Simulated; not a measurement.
# SnLiMgPd, r2SCAN with spin-orbit coupling: a self-consistent calculation at fixed positions

Program: an electronic-structure code (development build), plane waves with its own PAW datasets. The cell matches entry 7221473 of the Crystallography Open Database, at 1.023 times its volume per atom.

## Input

Lengths are in Å, energies in eV and positions fractional. Keys for the starting density, mixing and convergence are left out.

```yaml
crystal:
  lattice:
    - [0.0, 3.234017, 3.234017]
    - [3.234017, 0.0, 3.234017]
    - [3.234017, 3.234017, 0.0]
  atoms:
    - { symbol: Sn, position: [0.0, 0.0, 0.0] }
    - { symbol: Li, position: [0.75, 0.75, 0.75] }
    - { symbol: Mg, position: [0.5, 0.5, 0.5] }
    - { symbol: Pd, position: [0.25, 0.25, 0.25] }
kpoints:
  mp_grid: { grid: [5, 5, 5], shift: [0.0, 0.0, 0.0] }
magnetization:
  noncollinear: true
  spin_orbit: true
scf:
  occupations: { method: fermi_dirac }
hamiltonian:
  pseudopotentials: { kind: paw_fr }
  xc: r2scan
basis:
  ecutwfc: 500
```

## Result

- Free energy: -15140.7997 eV per cell, -3785.1999 eV per atom (its zero depends on the PAW datasets)
- Energy extrapolated to zero smearing: -15140.7859 eV per cell
- Valence electrons: 45
- k-points at the start of the run: 10
- Spin: spinor wavefunctions, with every site's spin moment under 0.01 μB

Electrons near each atom are the smooth valence density's integral over a sphere (radii in Å: Sn 1.40, Li 1.40, Mg 1.40, Pd 1.40). The spheres may overlap, only waves up to 11 Å⁻¹ are summed, and the values aren't ionic charges.

| Atom | Electrons |
|---|---|
| Sn 1 | 12.36 |
| Li 2 | 2.83 |
| Mg 3 | 8.97 |
| Pd 4 | 17.41 |

Long-wave Fourier components of the smooth valence density, as its integral over the cell times exp(-iG·r), in electrons:

| h k l | d, Å | Re | Im |
|---|---|---|---|
| 0 0 1 | 3.734 | 1.89 | -11.5 |
| 0 1 0 | 3.734 | 1.89 | -11.5 |
| 1 0 0 | 3.734 | 1.89 | -11.5 |
| 1 1 1 | 3.734 | 1.89 | 11.5 |
| 0 1 1 | 3.234 | 1.71 | 0.00 |
| 1 0 1 | 3.234 | 1.71 | 0.00 |
| 1 1 0 | 3.234 | 1.71 | 0.00 |
| 0 1 -1 | 2.287 | 22.7 | 0.00 |
| 1 0 -1 | 2.287 | 22.7 | 0.00 |
| 1 1 2 | 2.287 | 22.7 | 0.00 |
| 1 2 1 | 2.287 | 22.7 | 0.00 |
| 1 -1 0 | 2.287 | 22.7 | 0.00 |
| 2 1 1 | 2.287 | 22.7 | 0.00 |
| 0 1 2 | 1.950 | -0.65 | 5.59 |

This state isn't known to be the ground state.
